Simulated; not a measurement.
# P4Au4C2Pd, r2SCAN: a self-consistent calculation at fixed positions

Program: an electronic-structure code (development build), plane waves with its own PAW datasets. The cell is a crystal's, with a point defect. It was generated, and needn't be a real material.

## Input

Lengths are in Å, energies in eV and positions fractional. Keys for the starting density, mixing and convergence are left out.

```yaml
crystal:
  lattice:
    - [-0.061439, 7.477371, -0.140684]
    - [3.930057, -0.030719, 0.023676]
    - [1.911953, 1.966038, -6.133819]
  atoms:
    - { symbol: P, position: [0.172968, 0.341491, 0.297612] }
    - { symbol: P, position: [0.670365, 0.351888, 0.306445] }
    - { symbol: P, position: [0.320273, 0.643146, 0.712524] }
    - { symbol: P, position: [0.822656, 0.661718, 0.711203] }
    - { symbol: Au, position: [0.383238, 0.268743, 0.497235] }
    - { symbol: Au, position: [0.873171, 0.254364, 0.505686] }
    - { symbol: Au, position: [0.118204, 0.724909, 0.506517] }
    - { symbol: Au, position: [0.633842, 0.743168, 0.494027] }
    - { symbol: C, position: [0.990236, 0.031806, 0.993057] }
    - { symbol: C, position: [0.504758, 0.004047, 0.984857] }
    - { symbol: Pd, position: [0.738831, 0.882846, 0.030578] }
kpoints:
  mp_grid: { grid: [3, 5, 3], shift: [0.0, 0.0, 0.5] }
magnetization:
  spin_polarized: false
scf:
  occupations: { method: fermi_dirac }
  lower_state_search: "off"
hamiltonian:
  pseudopotentials: { kind: paw }
  xc: r2scan
basis:
  ecutwfc: 500
```

## Result

- Free energy: -63159.7937 eV per cell, -5741.7994 eV per atom (its zero depends on the PAW datasets)
- Energy extrapolated to zero smearing: -63159.6886 eV per cell
- Valence electrons: 122
- k-points at the start of the run: 23
- Spin: not polarised

Electrons near each atom are the smooth valence density's integral over a sphere (radii in Å: P 1.39, Au 1.40, C 1.06, Pd 1.40). The spheres may overlap, only waves up to 11 Å⁻¹ are summed, and the values aren't ionic charges.

| Atom | Electrons |
|---|---|
| P 1 | 5.12 |
| P 2 | 5.88 |
| P 3 | 4.95 |
| P 4 | 5.42 |
| Au 5 | 18.64 |
| Au 6 | 18.66 |
| Au 7 | 18.61 |
| Au 8 | 18.67 |
| C 9 | 3.32 |
| C 10 | 3.28 |
| Pd 11 | 17.96 |

Long-wave Fourier components of the smooth valence density, as its integral over the cell times exp(-iG·r), in electrons:

| h k l | d, Å | Re | Im |
|---|---|---|---|
| 1 0 0 | 7.073 | -0.72 | 18.6 |
| 0 0 1 | 6.107 | -48.1 | -2.02 |
| 1 0 1 | 5.610 | 1.80 | 15.1 |
| 1 0 -1 | 4.022 | -4.11 | 10.5 |
| 0 1 0 | 3.753 | 4.69 | 8.23 |
| 0 1 1 | 3.728 | 15.4 | 6.94 |
| 2 0 1 | 3.611 | -14.7 | 1.23 |
| 2 0 0 | 3.537 | -12.4 | -1.82 |
| 1 -1 0 | 3.479 | 8.34 | 11.1 |
| 1 1 1 | 3.425 | -7.49 | 7.98 |
| 1 0 2 | 3.208 | 3.46 | 10.5 |
| 1 -1 -1 | 3.184 | 5.29 | 12.3 |
| 1 1 0 | 3.173 | -9.35 | 11.1 |
| 0 0 2 | 3.054 | 56.6 | -3.69 |

This state isn't known to be the ground state.
